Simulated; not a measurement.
# Rb2Ir2S2, r2SCAN: a self-consistent calculation at fixed positions

Program: an electronic-structure code (development build), plane waves with its own PAW datasets. The cell is a known structure type with other elements put in, at an estimated volume. It was generated, and needn't be a real material.

## Input

Lengths are in Å, energies in eV and positions fractional. Keys for the starting density, mixing and convergence are left out.

```yaml
crystal:
  lattice:
    - [3.24775806, 3.97176517, 0.0]
    - [3.24775806, -3.97176517, 0.0]
    - [0.0, 0.0, -6.45344576]
  atoms:
    - { symbol: Rb, position: [0.3753, 0.6247, 0.75] }
    - { symbol: Rb, position: [0.6247, 0.3753, 0.25] }
    - { symbol: Ir, position: [0.0, 0.0, 0.0] }
    - { symbol: Ir, position: [0.0, 0.0, 0.5] }
    - { symbol: S, position: [0.8, 0.2, 0.75] }
    - { symbol: S, position: [0.2, 0.8, 0.25] }
kpoints:
  mp_grid: { grid: [4, 4, 3], shift: [0.0, 0.0, 0.0] }
magnetization:
  spin_polarized: false
scf:
  occupations: { method: gaussian, width: 0.011 }
  lower_state_search: "off"
hamiltonian:
  pseudopotentials: { kind: paw }
  xc: r2scan
basis:
  ecutwfc: 500
```

## Result

- Free energy: -32265.9245 eV per cell, -5377.6541 eV per atom (its zero depends on the PAW datasets)
- Energy extrapolated to zero smearing: -32265.9245 eV per cell
- Valence electrons: 64
- k-points at the start of the run: 14
- Spin: not polarised

Electrons near each atom are the smooth valence density's integral over a sphere (radii in Å: Rb 1.40, Ir 1.40, S 1.32). The spheres may overlap, only waves up to 11 Å⁻¹ are summed, and the values aren't ionic charges.

| Atom | Electrons |
|---|---|
| Rb 1 | 7.49 |
| Rb 2 | 7.49 |
| Ir 3 | 15.92 |
| Ir 4 | 15.92 |
| S 5 | 5.52 |
| S 6 | 5.52 |

Long-wave Fourier components of the smooth valence density, as its integral over the cell times exp(-iG·r), in electrons:

| h k l | d, Å | Re | Im |
|---|---|---|---|
| 0 1 0 | 5.028 | 21.4 | 0.00 |
| 1 0 0 | 5.028 | 21.4 | 0.00 |
| 1 -1 0 | 3.972 | 18.7 | 0.00 |
| 0 1 1 | 3.966 | -0.82 | 0.00 |
| 0 1 -1 | 3.966 | 0.82 | 0.00 |
| 1 0 1 | 3.966 | 0.82 | 0.00 |
| 1 0 -1 | 3.966 | -0.82 | 0.00 |
| 1 -1 1 | 3.382 | -13.1 | 0.00 |
| 1 -1 -1 | 3.382 | 13.1 | 0.00 |
| 1 1 0 | 3.248 | 36.0 | 0.00 |
| 0 0 2 | 3.227 | 6.54 | 0.00 |
| 0 1 2 | 2.716 | 21.9 | 0.00 |
| 0 1 -2 | 2.716 | 21.9 | 0.00 |
| 1 0 2 | 2.716 | 21.9 | 0.00 |

This state isn't known to be the ground state.
